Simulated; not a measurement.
# Eu3SbO, PBE: a self-consistent calculation at fixed positions

Program: an electronic-structure code (development build), plane waves with its own PAW datasets. The cell is a known structure type with other elements put in, then strained and with its atoms displaced. It was generated, and needn't be a real material.

## Input

Lengths are in Å, energies in eV and positions fractional. Keys for the starting density, mixing and convergence are left out.

```yaml
crystal:
  lattice:
    - [5.325994, 0.079678, 0.064152]
    - [0.079678, 5.224575, -0.05713]
    - [0.064152, -0.05713, 5.129229]
  atoms:
    - { symbol: Eu, position: [0.526974, 0.988868, 0.047923] }
    - { symbol: Eu, position: [0.010696, 0.48864, 0.987416] }
    - { symbol: Eu, position: [0.007141, 0.978601, 0.496991] }
    - { symbol: Sb, position: [0.576842, 0.506861, 0.538021] }
    - { symbol: O, position: [0.02405, 0.00347, 0.969735] }
kpoints:
  mp_grid: { grid: [4, 4, 4], shift: [0.0, 0.5, 0.0] }
magnetization:
  spin_polarized: false
scf:
  occupations: { method: fermi_dirac }
  lower_state_search: "off"
hamiltonian:
  pseudopotentials: { kind: paw }
  xc: pbe
basis:
  ecutwfc: 420
```

## Result

- Free energy: -33336.0944 eV per cell, -6667.2189 eV per atom (its zero depends on the PAW datasets)
- Energy extrapolated to zero smearing: -33334.8411 eV per cell
- Valence electrons: 72
- k-points at the start of the run: 32
- Spin: not polarised

Electrons near each atom are the smooth valence density's integral over a sphere (radii in Å: Eu 1.40, Sb 1.40, O 0.95). The spheres may overlap, only waves up to 11 Å⁻¹ are summed, and the values aren't ionic charges.

| Atom | Electrons |
|---|---|
| Eu 1 | 14.74 |
| Eu 2 | 14.76 |
| Eu 3 | 14.78 |
| Sb 4 | 13.03 |
| O 5 | 5.56 |

Long-wave Fourier components of the smooth valence density, as its integral over the cell times exp(-iG·r), in electrons:

| h k l | d, Å | Re | Im |
|---|---|---|---|
| 1 0 0 | 5.323 | 8.29 | 5.80 |
| 0 1 0 | 5.222 | 6.59 | 2.24 |
| 0 0 1 | 5.127 | 6.26 | 0.74 |
| 1 1 0 | 3.786 | 2.59 | -4.03 |
| 1 0 1 | 3.740 | 2.71 | -1.08 |
| 0 1 -1 | 3.700 | 3.05 | 3.88 |
| 1 -1 0 | 3.672 | 3.32 | -2.83 |
| 1 0 -1 | 3.647 | 3.47 | -6.55 |
| 0 1 1 | 3.618 | 3.54 | -7.96 |
| 1 1 1 | 3.048 | -30.4 | 8.19 |
| 1 1 -1 | 3.044 | -33.4 | -1.02 |
| 1 -1 1 | 3.033 | -30.1 | 13.0 |
| 1 -1 -1 | 2.939 | -32.3 | 3.66 |
| 2 0 0 | 2.661 | 33.8 | -12.5 |

This state isn't known to be the ground state.
